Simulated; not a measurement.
# Ni2N2Li2Os, PBEsol: a self-consistent calculation at fixed positions

Program: an electronic-structure code (development build), plane waves with its own PAW datasets. The cell is a crystal's, with a point defect. It was generated, and needn't be a real material.

## Input

Lengths are in Å, energies in eV and positions fractional. Keys for the starting density, mixing and convergence are left out.

```yaml
crystal:
  lattice:
    - [1.945694, 3.559405, 0.014925]
    - [-2.000683, 3.591154, -0.039896]
    - [0.103282, -0.027161, 7.723264]
  atoms:
    - { symbol: Ni, position: [0.677197, 0.65632, 0.008382] }
    - { symbol: Ni, position: [0.647429, 0.655866, 0.505007] }
    - { symbol: "N", position: [0.693874, 0.644851, 0.244809] }
    - { symbol: "N", position: [0.658146, 0.684422, 0.755791] }
    - { symbol: Li, position: [0.000182, 0.997278, 0.247275] }
    - { symbol: Li, position: [0.034899, 0.991499, 0.744295] }
    - { symbol: Os, position: [0.33224, 0.315388, 0.156131] }
kpoints:
  mp_grid: { grid: [5, 5, 3], shift: [0.0, 0.5, 0.0] }
magnetization:
  spin_polarized: false
scf:
  occupations: { method: fermi_dirac, width: 0.1091 }
  lower_state_search: "off"
hamiltonian:
  pseudopotentials: { kind: paw }
  xc: pbesol
total_charge: -1
basis:
  ecutwfc: 420
```

## Result

- Free energy: -24011.1963 eV per cell, -3430.1709 eV per atom (its zero depends on the PAW datasets)
- Energy extrapolated to zero smearing: -24011.0309 eV per cell
- Valence electrons: 69
- k-points at the start of the run: 38
- Spin: not polarised

Electrons near each atom are the smooth valence density's integral over a sphere (radii in Å: Ni 1.38, N 1.02, Li 1.40, Os 1.40). The spheres may overlap, only waves up to 11 Å⁻¹ are summed, and the values aren't ionic charges.

| Atom | Electrons |
|---|---|
| Ni 1 | 18.16 |
| Ni 2 | 17.56 |
| N 3 | 4.76 |
| N 4 | 4.64 |
| Li 5 | 3.36 |
| Li 6 | 2.68 |
| Os 7 | 14.77 |

Long-wave Fourier components of the smooth valence density, as its integral over the cell times exp(-iG·r), in electrons:

| h k l | d, Å | Re | Im |
|---|---|---|---|
| 0 0 1 | 7.721 | 8.38 | -12.4 |
| 0 0 2 | 3.861 | 13.6 | -13.1 |
| 1 1 0 | 3.575 | -18.6 | -24.6 |
| 0 1 0 | 3.477 | -20.0 | 20.9 |
| 1 0 0 | 3.432 | -19.5 | 21.4 |
| 1 1 -1 | 3.252 | -12.5 | 0.40 |
| 1 1 1 | 3.236 | 0.83 | 10.2 |
| 0 1 -1 | 3.203 | 5.50 | -8.79 |
| 1 0 1 | 3.160 | -6.40 | 0.04 |
| 0 1 1 | 3.139 | -9.73 | -0.70 |
| 1 0 -1 | 3.112 | 5.34 | -6.16 |
| 1 1 -2 | 2.632 | -12.7 | -25.0 |
| 0 1 -2 | 2.619 | -8.46 | 14.6 |
| 1 1 2 | 2.614 | -5.14 | -14.9 |

This state isn't known to be the ground state.
